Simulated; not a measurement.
# Cs2S4Ag6, revPBE: a self-consistent calculation at fixed positions

Program: an electronic-structure code (development build), plane waves with its own PAW datasets. The cell is a slab in vacuum. It was generated, and needn't be a real material.

## Input

Lengths are in Å, energies in eV and positions fractional. Keys for the starting density, mixing and convergence are left out.

```yaml
crystal:
  lattice:
    - [8.620575, 0.0, 0.0]
    - [-0.046751, 4.374747, 0.0]
    - [0.0, 0.0, 19.769535]
  atoms:
    - { symbol: Cs, position: [0.255404, 0.805551, 0.278345] }
    - { symbol: Cs, position: [0.132284, 0.780176, 0.084461] }
    - { symbol: S, position: [0.667014, 0.810355, 0.32064] }
    - { symbol: S, position: [0.726804, 0.743057, 0.040804] }
    - { symbol: Ag, position: [0.61221, 0.281548, 0.251996] }
    - { symbol: Ag, position: [0.762082, 0.27637, 0.111985] }
    - { symbol: Ag, position: [0.910013, 0.30179, 0.317117] }
    - { symbol: Ag, position: [0.467155, 0.248045, 0.045047] }
    - { symbol: Ag, position: [0.838284, 0.786844, 0.223614] }
    - { symbol: Ag, position: [0.54535, 0.76765, 0.147757] }
    - { symbol: S, position: [0.959065, 0.287047, 0.192944] }
    - { symbol: S, position: [0.417613, 0.255008, 0.164055] }
kpoints:
  mp_grid: { grid: [2, 4, 1], shift: [0.0, 0.5, 0.0] }
magnetization:
  spin_polarized: false
scf:
  occupations: { method: fermi_dirac }
  lower_state_search: "off"
hamiltonian:
  pseudopotentials: { kind: paw }
  xc: revpbe
basis:
  ecutwfc: 420
```

## Result

- Free energy: -60552.1772 eV per cell, -5046.0148 eV per atom (its zero depends on the PAW datasets)
- Energy extrapolated to zero smearing: -60552.1670 eV per cell
- Valence electrons: 156
- k-points at the start of the run: 4
- Spin: not polarised

Electrons near each atom are the smooth valence density's integral over a sphere (radii in Å: Cs 1.40, S 1.32, Ag 1.40). The spheres may overlap, only waves up to 11 Å⁻¹ are summed, and the values aren't ionic charges.

| Atom | Electrons |
|---|---|
| Cs 1 | 6.71 |
| Cs 2 | 6.71 |
| S 3 | 5.25 |
| S 4 | 5.19 |
| Ag 5 | 18.13 |
| Ag 6 | 18.17 |
| Ag 7 | 17.94 |
| Ag 8 | 17.96 |
| Ag 9 | 18.22 |
| Ag 10 | 18.17 |
| S 11 | 5.48 |
| S 12 | 5.50 |

Long-wave Fourier components of the smooth valence density, as its integral over the cell times exp(-iG·r), in electrons:

| h k l | d, Å | Re | Im |
|---|---|---|---|
| 0 0 1 | 19.770 | 53.1 | -117 |
| 0 0 2 | 9.885 | -43.5 | -48.3 |
| 1 0 0 | 8.620 | -20.7 | 51.8 |
| 1 0 1 | 7.902 | 18.0 | 18.2 |
| 1 0 -1 | 7.902 | -70.1 | 2.61 |
| 0 0 3 | 6.590 | -2.52 | 2.73 |
| 1 0 2 | 6.497 | -0.08 | -0.66 |
| 1 0 -2 | 6.497 | -25.4 | -52.7 |
| 1 0 3 | 5.235 | -0.87 | 6.93 |
| 1 0 -3 | 5.235 | 19.2 | -20.9 |
| 0 0 4 | 4.942 | 5.82 | -26.6 |
| 0 1 0 | 4.375 | -2.05 | -20.2 |
| 2 0 0 | 4.310 | 8.15 | 8.81 |
| 1 0 4 | 4.288 | 0.33 | -0.75 |

This state isn't known to be the ground state.
